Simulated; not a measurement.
# N4PrClBi2, a composed functional: a self-consistent calculation at fixed positions

Program: an electronic-structure code (development build), plane waves with its own PAW datasets. The cell is a known structure type with other elements put in, at an estimated volume. It was generated, and needn't be a real material.

## Input

Lengths are in Å, energies in eV and positions fractional. Keys for the starting density, mixing and convergence are left out.

```yaml
crystal:
  lattice:
    - [3.89889315, 0.0, 0.0]
    - [0.0, 3.89889315, 0.0]
    - [0.0, 0.0, 8.95718611]
  atoms:
    - { symbol: "N", position: [0.5, 0.0, 0.839] }
    - { symbol: "N", position: [0.0, 0.5, 0.839] }
    - { symbol: "N", position: [0.5, 0.0, 0.161] }
    - { symbol: "N", position: [0.0, 0.5, 0.161] }
    - { symbol: Pr, position: [0.0, 0.0, 0.0] }
    - { symbol: Cl, position: [0.0, 0.0, 0.5] }
    - { symbol: Bi, position: [0.5, 0.5, 0.7151] }
    - { symbol: Bi, position: [0.5, 0.5, 0.2849] }
kpoints:
  mp_grid: { grid: [5, 5, 2], shift: [0.0, 0.0, 0.5] }
magnetization:
  spin_polarized: false
scf:
  occupations: { method: fermi_dirac }
  lower_state_search: standard
hamiltonian:
  pseudopotentials: { kind: paw }
  xc: { exchange: r2scan, correlation: pbe }
basis:
  ecutwfc: 500
```

## Result

- Free energy: -34388.7621 eV per cell, -4298.5953 eV per atom (its zero depends on the PAW datasets)
- Energy extrapolated to zero smearing: -34388.6665 eV per cell
- Valence electrons: 70
- k-points at the start of the run: 6
- Spin: not polarised

Electrons near each atom are the smooth valence density's integral over a sphere (radii in Å: N 1.02, Pr 1.40, Cl 1.28, Bi 1.40). The spheres may overlap, only waves up to 11 Å⁻¹ are summed, and the values aren't ionic charges.

| Atom | Electrons |
|---|---|
| N 1 | 4.79 |
| N 2 | 4.79 |
| N 3 | 4.79 |
| N 4 | 4.79 |
| Pr 5 | 10.49 |
| Cl 6 | 6.22 |
| Bi 7 | 12.79 |
| Bi 8 | 12.79 |

Long-wave Fourier components of the smooth valence density, as its integral over the cell times exp(-iG·r), in electrons:

| h k l | d, Å | Re | Im |
|---|---|---|---|
| 0 0 1 | 8.957 | 9.33 | 0.00 |
| 0 0 2 | 4.479 | -13.2 | 0.00 |
| 0 1 0 | 3.899 | -7.27 | 0.00 |
| 1 0 0 | 3.899 | -7.27 | 0.00 |
| 0 1 1 | 3.575 | 6.61 | 0.00 |
| 0 1 -1 | 3.575 | 6.61 | 0.00 |
| 1 0 1 | 3.575 | 6.61 | 0.00 |
| 1 0 -1 | 3.575 | 6.61 | 0.00 |
| 0 0 3 | 2.986 | -2.09 | 0.00 |
| 0 1 2 | 2.941 | 22.6 | 0.00 |
| 0 1 -2 | 2.941 | 22.6 | 0.00 |
| 1 0 2 | 2.941 | 22.6 | 0.00 |
| 1 0 -2 | 2.941 | 22.6 | 0.00 |
| 1 1 0 | 2.757 | 9.38 | 0.00 |

This state isn't known to be the ground state.
